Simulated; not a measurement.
# ICu, r2SCAN: a self-consistent calculation at fixed positions

Program: an electronic-structure code (development build), plane waves with its own PAW datasets. The system is an isolated atom, molecule or cluster in a periodic box.

## Input

Lengths are in Å, energies in eV and positions fractional. Keys for the starting density, mixing and convergence are left out.

```yaml
crystal:
  lattice:
    - [11.976432, 0.0, 0.0]
    - [0.0, 12.694071, 0.0]
    - [0.0, 0.0, 9.857635]
  atoms:
    - { symbol: I, position: [0.995635, 0.726658, 0.883899] }
    - { symbol: Cu, position: [0.799357, 0.576781, 0.925911] }
kpoints:
  mp_grid: { grid: [1, 1, 1], shift: [0.0, 0.0, 0.0] }
magnetization:
  spin_polarized: false
scf:
  occupations: { method: fermi_dirac }
  lower_state_search: "off"
hamiltonian:
  pseudopotentials: { kind: paw }
  xc: r2scan
basis:
  ecutwfc: 500
```

## Result

- Free energy: -14156.0370 eV per cell, -7078.0185 eV per atom (its zero depends on the PAW datasets)
- Energy extrapolated to zero smearing: -14156.0344 eV per cell
- Valence electrons: 36
- k-points at the start of the run: 1
- Spin: not polarised

Electrons near each atom are the smooth valence density's integral over a sphere (radii in Å: I 1.40, Cu 1.40). The spheres may overlap, only waves up to 11 Å⁻¹ are summed, and the values aren't ionic charges.

| Atom | Electrons |
|---|---|
| I 1 | 14.98 |
| Cu 2 | 17.81 |

Long-wave Fourier components of the smooth valence density, as its integral over the cell times exp(-iG·r), in electrons:

| h k l | d, Å | Re | Im |
|---|---|---|---|
| 0 1 0 | 12.694 | -18.7 | 25.1 |
| 1 0 0 | 11.976 | 22.3 | 17.9 |
| 0 0 1 | 9.858 | 28.4 | 19.0 |
| 1 1 0 | 8.711 | -15.8 | 3.29 |
| 1 -1 0 | 8.711 | 1.17 | -33.7 |
| 0 1 1 | 7.786 | -30.0 | 10.4 |
| 0 1 -1 | 7.786 | -1.75 | 27.7 |
| 1 0 1 | 7.611 | 8.65 | 28.4 |
| 1 0 -1 | 7.611 | 24.6 | 2.59 |
| 1 1 1 | 6.528 | -17.7 | -7.29 |
| 1 1 -1 | 6.528 | -8.84 | 7.67 |
| 1 -1 1 | 6.528 | 19.1 | -26.5 |
| 1 -1 -1 | 6.528 | -16.4 | -26.8 |
| 0 2 0 | 6.347 | -4.47 | -18.9 |

This state isn't known to be the ground state.
